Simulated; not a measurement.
# Mn2BiO3, r2SCAN +U with spin-orbit coupling: a self-consistent calculation at fixed positions

Program: an electronic-structure code (development build), plane waves with its own PAW datasets. The cell is a crystal's, with a point defect. It was generated, and needn't be a real material.

## Input

Lengths are in Å, energies in eV and positions fractional. Keys for the starting density, mixing and convergence are left out.

```yaml
crystal:
  lattice:
    - [2.964257, 4.899503, -0.107006]
    - [-2.894164, 4.859034, -0.069959]
    - [-0.024911, -0.068703, 3.812068]
  atoms:
    - { symbol: Mn, position: [0.320376, 0.318122, 0.460302], spin: 4.5, spin_axis: [0.51755, 0.85545, -0.01868] }
    - { symbol: Mn, position: [0.666707, 0.666906, 0.504486], spin: 4.5, spin_axis: [0.51755, 0.85545, -0.01868] }
    - { symbol: Bi, position: [0.022102, 0.996198, 0.997848] }
    - { symbol: O, position: [0.51273, 0.505982, 0.985018] }
    - { symbol: O, position: [0.458067, 0.007471, 0.095683] }
    - { symbol: O, position: [0.984032, 0.475955, 0.999521] }
kpoints:
  mp_grid: { grid: [4, 4, 5], shift: [0.0, 0.0, 0.0] }
magnetization:
  noncollinear: true
  spin_orbit: true
scf:
  occupations: { method: gaussian, width: 0.0114 }
hamiltonian:
  pseudopotentials: { kind: paw_fr }
  xc: r2scan
  hubbard:
    projectors: all-electron-ortho-atomic
    sites: [{ species: Mn, l: d, u_eff: 2.69 }]
basis:
  ecutwfc: 500
```

## Result

- Free energy: -21884.1120 eV per cell, -3647.3520 eV per atom (its zero depends on the PAW datasets)
- Energy extrapolated to zero smearing: -21884.1119 eV per cell
- Valence electrons: 63
- k-points at the start of the run: 80
- Spin: spinor wavefunctions
- Total spin moment of the cell: about (4.9, 8.1, -0.2) μB

Electrons near each atom are the smooth valence density's integral over a sphere (radii in Å: Mn 1.40, Bi 1.40, O 0.95). The spheres may overlap, only waves up to 11 Å⁻¹ are summed, and the values aren't ionic charges. The spin moments are the program's own, under a smooth weight round each atom that overlaps its neighbours', so an atom can show some of a neighbour's spin and they needn't add up to the total.

| Atom | Electrons | Spin moment (x, y, z), μB |
|---|---|---|
| Mn 1 | 13.63 | 2.25, 3.71, -0.08 |
| Mn 2 | 13.52 | 2.26, 3.73, -0.08 |
| Bi 3 | 12.55 | -0.03, -0.05, 0.00 |
| O 4 | 5.45 | -0.03, -0.05, 0.00 |
| O 5 | 5.55 | 0.11, 0.17, 0.00 |
| O 6 | 5.48 | 0.01, 0.01, 0.00 |

Eigenvalues of the Hubbard occupation matrices (spin and orbital together):

- Mn 1 3d: 0.02 0.03 0.03 0.04 0.08 0.98 0.99 0.99 1.00 1.00
- Mn 2 3d: 0.02 0.02 0.03 0.05 0.06 0.98 0.99 0.99 1.00 1.00

Long-wave Fourier components of the smooth valence density, as its integral over the cell times exp(-iG·r), in electrons:

| h k l | d, Å | Re | Im |
|---|---|---|---|
| 1 0 0 | 5.052 | -5.80 | -2.52 |
| 0 1 0 | 4.991 | -5.64 | -1.16 |
| 1 1 0 | 4.877 | -8.42 | -5.74 |
| 0 0 1 | 3.810 | 1.61 | -4.84 |
| 1 0 -1 | 3.086 | 17.1 | -4.35 |
| 1 1 -1 | 3.056 | 14.2 | -6.67 |
| 0 1 -1 | 3.040 | 14.6 | 1.71 |
| 0 1 1 | 3.017 | 9.11 | -2.39 |
| 1 0 1 | 3.000 | 10.3 | 2.02 |
| 1 1 1 | 2.951 | 17.2 | 2.53 |
| 1 -1 0 | 2.929 | 23.7 | -2.70 |
| 2 1 0 | 2.859 | 22.5 | 2.07 |
| 1 2 0 | 2.826 | 22.4 | 3.63 |
| 2 0 0 | 2.526 | 6.92 | -0.46 |

This state isn't known to be the ground state.
